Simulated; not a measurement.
# Ag2Pb, PBE: a self-consistent calculation at fixed positions

Program: an electronic-structure code (development build), plane waves with its own PAW datasets. The cell is a known structure type with other elements put in, at an estimated volume. It was generated, and needn't be a real material.

## Input

Lengths are in Å, energies in eV and positions fractional. Keys for the starting density, mixing and convergence are left out.

```yaml
crystal:
  lattice:
    - [4.647359, 0.0, 0.0]
    - [-2.32368, 4.024735, 0.0]
    - [0.0, 0.0, 4.070984]
  atoms:
    - { symbol: Ag, position: [0.3333, 0.6667, 0.5] }
    - { symbol: Ag, position: [0.6666, 0.3333, 0.5] }
    - { symbol: Pb, position: [0.0, 0.0, 0.0] }
kpoints:
  mp_grid: { grid: [5, 5, 5], shift: [0.0, 0.0, 0.0] }
magnetization:
  spin_polarized: false
scf:
  occupations: { method: fermi_dirac }
  lower_state_search: "off"
hamiltonian:
  pseudopotentials: { kind: paw }
  xc: pbe
basis:
  ecutwfc: 420
```

## Result

- Free energy: -27086.7952 eV per cell, -9028.9317 eV per atom (its zero depends on the PAW datasets)
- Energy extrapolated to zero smearing: -27086.7593 eV per cell
- Valence electrons: 52
- k-points at the start of the run: 27
- Spin: not polarised

Electrons near each atom are the smooth valence density's integral over a sphere (radii in Å: Ag 1.40, Pb 1.40). The spheres may overlap, only waves up to 11 Å⁻¹ are summed, and the values aren't ionic charges.

| Atom | Electrons |
|---|---|
| Ag 1 | 18.03 |
| Ag 2 | 18.03 |
| Pb 3 | 11.87 |

Long-wave Fourier components of the smooth valence density, as its integral over the cell times exp(-iG·r), in electrons:

| h k l | d, Å | Re | Im |
|---|---|---|---|
| 0 0 1 | 4.071 | -20.4 | 0.00 |
| 0 1 0 | 4.025 | -5.41 | 0.00 |
| 1 0 0 | 4.025 | -5.42 | 0.00 |
| 1 -1 0 | 4.025 | -5.42 | 0.00 |
| 0 1 1 | 2.862 | 19.2 | 0.00 |
| 0 1 -1 | 2.862 | 19.2 | 0.00 |
| 1 0 1 | 2.862 | 19.2 | 0.00 |
| 1 0 -1 | 2.862 | 19.2 | 0.00 |
| 1 -1 1 | 2.862 | 19.2 | 0.00 |
| 1 -1 -1 | 2.862 | 19.2 | 0.00 |
| 1 1 0 | 2.324 | 25.5 | 0.01 |
| 1 -2 0 | 2.324 | 25.5 | 0.01 |
| 2 -1 0 | 2.324 | 25.5 | 0.01 |
| 0 0 2 | 2.035 | 21.6 | 0.00 |

This state isn't known to be the ground state.
